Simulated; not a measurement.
# FY, r2SCAN: a self-consistent calculation at fixed positions

Program: an electronic-structure code (development build), plane waves with its own PAW datasets. The cell is a crystal's, with a point defect. It was generated, and needn't be a real material.

## Input

Lengths are in Å, energies in eV and positions fractional. Keys for the starting density, mixing and convergence are left out.

```yaml
crystal:
  lattice:
    - [3.362809, 0.048875, -0.00275]
    - [0.048875, 3.481328, -0.042064]
    - [-0.00275, -0.042064, 3.456615]
  atoms:
    - { symbol: F, position: [0.997009, 0.951681, 0.999564] }
    - { symbol: "Y", position: [0.469614, 0.544267, 0.530487] }
kpoints:
  mp_grid: { grid: [5, 5, 5], shift: [0.0, 0.5, 0.0] }
magnetization:
  spin_polarized: false
scf:
  occupations: { method: gaussian, width: 0.1336 }
  lower_state_search: "off"
hamiltonian:
  pseudopotentials: { kind: paw }
  xc: r2scan
basis:
  ecutwfc: 500
```

## Result

- Free energy: -4669.6836 eV per cell, -2334.8418 eV per atom (its zero depends on the PAW datasets)
- Energy extrapolated to zero smearing: -4669.6745 eV per cell
- Valence electrons: 18
- k-points at the start of the run: 63
- Spin: not polarised

Electrons near each atom are the smooth valence density's integral over a sphere (radii in Å: F 0.96, Y 1.40). The spheres may overlap, only waves up to 11 Å⁻¹ are summed, and the values aren't ionic charges.

| Atom | Electrons |
|---|---|
| F 1 | 6.66 |
| Y 2 | 8.89 |

Long-wave Fourier components of the smooth valence density, as its integral over the cell times exp(-iG·r), in electrons:

| h k l | d, Å | Re | Im |
|---|---|---|---|
| 0 1 0 | 3.479 | -0.22 | 3.44 |
| 0 0 1 | 3.456 | -0.20 | 1.19 |
| 1 0 0 | 3.362 | -0.08 | -1.03 |
| 0 1 -1 | 2.482 | 8.72 | 1.10 |
| 1 1 0 | 2.453 | 8.56 | 1.18 |
| 0 1 1 | 2.423 | 8.07 | -0.34 |
| 1 0 -1 | 2.411 | 8.48 | 1.57 |
| 1 0 1 | 2.408 | 8.75 | 0.10 |
| 1 -1 0 | 2.384 | 7.95 | 0.40 |
| 1 1 -1 | 2.017 | 1.05 | 0.97 |
| 1 1 1 | 1.984 | 1.15 | 1.99 |
| 1 -1 1 | 1.977 | 1.20 | -1.82 |
| 1 -1 -1 | 1.948 | 1.64 | -2.68 |
| 0 2 0 | 1.740 | 4.62 | 0.74 |

This state isn't known to be the ground state.
